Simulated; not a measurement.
# La2SiMgO6, r2SCAN: a self-consistent calculation at fixed positions

Program: an electronic-structure code (development build), plane waves with its own PAW datasets. The cell is a known structure type with other elements put in, at an estimated volume. It was generated, and needn't be a real material.

## Input

Lengths are in Å, energies in eV and positions fractional. Keys for the starting density, mixing and convergence are left out.

```yaml
crystal:
  lattice:
    - [2.718474, 1.56951, 4.382274]
    - [-2.718474, 1.56951, 4.382274]
    - [0.0, -3.13902, 4.382274]
  atoms:
    - { symbol: La, position: [0.752, 0.752, 0.752] }
    - { symbol: Si, position: [0.503, 0.503, 0.503] }
    - { symbol: Mg, position: [0.0, 0.0, 0.0] }
    - { symbol: O, position: [0.69, 0.255, 0.789] }
    - { symbol: O, position: [0.789, 0.69, 0.255] }
    - { symbol: O, position: [0.255, 0.789, 0.69] }
    - { symbol: O, position: [0.208, 0.324, 0.735] }
    - { symbol: O, position: [0.735, 0.208, 0.324] }
    - { symbol: O, position: [0.324, 0.735, 0.208] }
    - { symbol: La, position: [0.248, 0.248, 0.248] }
kpoints:
  mp_grid: { grid: [4, 4, 4], shift: [0.0, 0.0, 0.0] }
magnetization:
  spin_polarized: false
scf:
  occupations: { method: methfessel_paxton, width: 0.0218 }
  lower_state_search: "off"
hamiltonian:
  pseudopotentials: { kind: paw }
  xc: r2scan
basis:
  ecutwfc: 500
```

## Result

- Free energy: -18524.8731 eV per cell, -1852.4873 eV per atom (its zero depends on the PAW datasets)
- Energy extrapolated to zero smearing: -18524.8731 eV per cell
- Valence electrons: 72
- k-points at the start of the run: 14
- Spin: not polarised

Electrons near each atom are the smooth valence density's integral over a sphere (radii in Å: La 1.40, Si 1.40, Mg 1.40, O 0.95). The spheres may overlap, only waves up to 11 Å⁻¹ are summed, and the values aren't ionic charges.

| Atom | Electrons |
|---|---|
| La 1 | 8.22 |
| Si 2 | 5.65 |
| Mg 3 | 10.01 |
| O 4 | 5.83 |
| O 5 | 5.83 |
| O 6 | 5.83 |
| O 7 | 5.83 |
| O 8 | 5.83 |
| O 9 | 5.83 |
| La 10 | 8.18 |

Long-wave Fourier components of the smooth valence density, as its integral over the cell times exp(-iG·r), in electrons:

| h k l | d, Å | Re | Im |
|---|---|---|---|
| 0 1 0 | 4.433 | 4.04 | 0.24 |
| 1 0 0 | 4.433 | 4.04 | 0.24 |
| 0 0 1 | 4.433 | 4.04 | 0.24 |
| 1 1 1 | 4.382 | 2.42 | 0.09 |
| 1 0 1 | 3.828 | 7.38 | 0.57 |
| 0 1 1 | 3.828 | 7.38 | 0.57 |
| 1 1 0 | 3.828 | 7.38 | 0.57 |
| 1 -1 0 | 2.719 | 4.84 | 0.74 |
| 0 1 -1 | 2.719 | 4.84 | 0.74 |
| 1 0 -1 | 2.719 | 4.84 | -0.74 |
| 1 1 2 | 2.695 | 6.73 | 0.49 |
| 2 1 1 | 2.695 | 6.73 | 0.49 |
| 1 2 1 | 2.695 | 6.73 | 0.49 |
| 1 1 -1 | 2.317 | 7.03 | -0.62 |

This state isn't known to be the ground state.
